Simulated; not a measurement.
# Rb3HS3, r2SCAN: a self-consistent calculation at fixed positions

Program: an electronic-structure code (development build), plane waves with its own PAW datasets. The cell is a known structure type with other elements put in, then strained and with its atoms displaced. It was generated, and needn't be a real material.

## Input

Lengths are in Å, energies in eV and positions fractional. Keys for the starting density, mixing and convergence are left out.

```yaml
crystal:
  lattice:
    - [6.143939, 0.086443, 0.117105]
    - [-1.596945, 5.823202, -0.122258]
    - [-1.60703, -2.307862, 5.776601]
  atoms:
    - { symbol: Rb, position: [0.025646, 0.023547, 0.585175] }
    - { symbol: Rb, position: [0.594084, 0.978518, 0.977333] }
    - { symbol: Rb, position: [0.022263, 0.631972, 0.994762] }
    - { symbol: H, position: [0.467642, 0.447099, 0.425918] }
    - { symbol: S, position: [0.45779, 0.448307, 0.083156] }
    - { symbol: S, position: [0.05083, 0.372512, 0.385975] }
    - { symbol: S, position: [0.43639, 0.0749, 0.464194] }
kpoints:
  mp_grid: { grid: [3, 4, 3], shift: [0.5, 0.5, 0.0] }
magnetization:
  spin_polarized: false
scf:
  occupations: { method: methfessel_paxton, width: 0.0114 }
  lower_state_search: "off"
hamiltonian:
  pseudopotentials: { kind: paw }
  xc: r2scan
basis:
  ecutwfc: 500
```

## Result

- Free energy: -12568.1566 eV per cell, -1795.4509 eV per atom (its zero depends on the PAW datasets)
- Energy extrapolated to zero smearing: -12568.1566 eV per cell
- Valence electrons: 46
- k-points at the start of the run: 18
- Spin: not polarised

Electrons near each atom are the smooth valence density's integral over a sphere (radii in Å: Rb 1.40, H 0.66, S 1.32). The spheres may overlap, only waves up to 11 Å⁻¹ are summed, and the values aren't ionic charges.

| Atom | Electrons |
|---|---|
| Rb 1 | 7.55 |
| Rb 2 | 7.49 |
| Rb 3 | 7.47 |
| H 4 | 0.40 |
| S 5 | 5.08 |
| S 6 | 5.06 |
| S 7 | 5.07 |

Long-wave Fourier components of the smooth valence density, as its integral over the cell times exp(-iG·r), in electrons:

| h k l | d, Å | Re | Im |
|---|---|---|---|
| 0 0 1 | 5.770 | 2.77 | -2.57 |
| 1 0 0 | 5.597 | 2.36 | -3.19 |
| 0 1 0 | 5.405 | 4.36 | -2.65 |
| 0 1 -1 | 5.010 | -5.09 | 2.18 |
| 1 0 -1 | 4.940 | -4.89 | 2.13 |
| 1 -1 0 | 4.813 | -2.97 | 0.35 |
| 1 -1 1 | 3.786 | -5.45 | 1.80 |
| 1 1 -1 | 3.682 | -4.44 | 7.42 |
| 1 -1 -1 | 3.611 | -7.29 | -1.08 |
| 1 0 1 | 3.472 | -6.44 | 6.58 |
| 0 1 1 | 3.357 | -7.96 | 12.5 |
| 1 1 0 | 3.350 | -5.15 | 5.32 |
| 0 1 -2 | 3.078 | 2.63 | 3.31 |
| 1 0 -2 | 3.013 | -0.08 | 1.16 |

This state isn't known to be the ground state.
